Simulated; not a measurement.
# U2, PBE: a self-consistent calculation at fixed positions

Program: an electronic-structure code (development build), plane waves with its own PAW datasets. The cell matches entry 1539736 of the Crystallography Open Database, at 1.001 times its volume per atom.

## Input

Lengths are in Å, energies in eV and positions fractional. Keys for the starting density, mixing and convergence are left out.

```yaml
crystal:
  lattice:
    - [0.0, 0.0, 3.53270297]
    - [3.53270297, 0.0, 0.0]
    - [0.0, 3.53270297, 0.0]
  atoms:
    - { symbol: U, position: [0.0, 0.0, 0.0], spin: 2.0 }
    - { symbol: U, position: [0.5, 0.5, 0.5], spin: 2.0 }
kpoints:
  mp_grid: { grid: [5, 5, 5], shift: [0.0, 0.0, 0.0] }
magnetization:
  spin_polarized: true
scf:
  occupations: { method: cold, width: 0.0284 }
hamiltonian:
  pseudopotentials: { kind: paw }
  xc: pbe
basis:
  ecutwfc: 420
```

## Result

- Free energy: -28180.4365 eV per cell, -14090.2183 eV per atom (its zero depends on the PAW datasets)
- Energy extrapolated to zero smearing: -28180.4366 eV per cell
- Valence electrons: 28
- k-points at the start of the run: 10
- Spin: collinear
- Total spin moment of the cell: about 0.9 μB

Electrons near each atom are the smooth valence density's integral over a sphere (radii in Å: U 1.40). The spheres may overlap, only waves up to 11 Å⁻¹ are summed, and the values aren't ionic charges. The spin moments are the program's own, from other spheres that don't overlap.

| Atom | Electrons | Spin moment, μB |
|---|---|---|
| U 1 | 11.34 | 0.41 |
| U 2 | 11.34 | 0.41 |

Long-wave Fourier components of the smooth valence density, as the integral over the cell of the density times exp(-iG·r), in electrons:

| h k l | d, Å | Re | Im |
|---|---|---|---|
| 0 1 1 | 2.498 | 7.43 | 0.00 |
| 0 1 -1 | 2.498 | 7.43 | 0.00 |
| 1 0 1 | 2.498 | 7.43 | 0.00 |
| 1 0 -1 | 2.498 | 7.43 | 0.00 |
| 1 1 0 | 2.498 | 7.43 | 0.00 |
| 1 -1 0 | 2.498 | 7.43 | 0.00 |
| 0 0 2 | 1.766 | 2.15 | 0.00 |
| 0 2 0 | 1.766 | 2.15 | 0.00 |
| 2 0 0 | 1.766 | 2.15 | 0.00 |
| 2 1 1 | 1.442 | 0.23 | 0.00 |
| 2 1 -1 | 1.442 | 0.23 | 0.00 |
| 2 -1 1 | 1.442 | 0.23 | 0.00 |
| 2 -1 -1 | 1.442 | 0.23 | 0.00 |
| 1 1 2 | 1.442 | 0.23 | 0.00 |

This state isn't known to be the ground state. An open f shell has many self-consistent states, and a run often ends in a higher one.
